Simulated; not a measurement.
# Co2TaGa, PBEsol: a self-consistent calculation at fixed positions

Program: an electronic-structure code (development build), plane waves with its own PAW datasets. The cell matches entry 1524886 of the Crystallography Open Database, at 1.044 times its volume per atom.

## Input

Lengths are in Å, energies in eV and positions fractional. Keys for the starting density, mixing and convergence are left out.

```yaml
crystal:
  lattice:
    - [0.0, 3.004241, 3.004241]
    - [3.004241, 0.0, 3.004241]
    - [3.004241, 3.004241, 0.0]
  atoms:
    - { symbol: Co, position: [0.25, 0.25, 0.25] }
    - { symbol: Co, position: [0.75, 0.75, 0.75] }
    - { symbol: Ta, position: [0.5, 0.5, 0.5] }
    - { symbol: Ga, position: [0.0, 0.0, 0.0] }
kpoints:
  mp_grid: { grid: [5, 5, 5], shift: [0.0, 0.0, 0.0] }
magnetization:
  spin_polarized: false
scf:
  occupations: { method: fermi_dirac }
  lower_state_search: "off"
hamiltonian:
  pseudopotentials: { kind: paw }
  xc: pbesol
basis:
  ecutwfc: 420
```

## Result

- Free energy: -23736.9738 eV per cell, -5934.2434 eV per atom (its zero depends on the PAW datasets)
- Energy extrapolated to zero smearing: -23736.8897 eV per cell
- Valence electrons: 60
- k-points at the start of the run: 10
- Spin: not polarised

Electrons near each atom are the smooth valence density's integral over a sphere (radii in Å: Co 1.39, Ta 1.40, Ga 1.40). The spheres may overlap, only waves up to 11 Å⁻¹ are summed, and the values aren't ionic charges.

| Atom | Electrons |
|---|---|
| Co 1 | 17.01 |
| Co 2 | 17.01 |
| Ta 3 | 11.34 |
| Ga 4 | 12.46 |

Long-wave Fourier components of the smooth valence density, as the integral over the cell of the density times exp(-iG·r), in electrons:

| h k l | d, Å | Re | Im |
|---|---|---|---|
| 0 0 1 | 3.469 | 2.16 | 0.00 |
| 0 1 0 | 3.469 | 2.16 | 0.00 |
| 1 0 0 | 3.469 | 2.16 | 0.00 |
| 1 1 1 | 3.469 | 2.16 | 0.00 |
| 0 1 1 | 3.004 | -9.66 | 0.00 |
| 1 0 1 | 3.004 | -9.66 | 0.00 |
| 1 1 0 | 3.004 | -9.66 | 0.00 |
| 0 1 -1 | 2.124 | 31.1 | 0.00 |
| 1 0 -1 | 2.124 | 31.1 | 0.00 |
| 1 1 2 | 2.124 | 31.1 | 0.00 |
| 1 2 1 | 2.124 | 31.1 | 0.00 |
| 1 -1 0 | 2.124 | 31.1 | 0.00 |
| 2 1 1 | 2.124 | 31.1 | 0.00 |
| 0 1 2 | 1.812 | 3.65 | 0.00 |

This state isn't known to be the ground state. Spin polarisation was switched off, and a magnetic state may lie much lower.
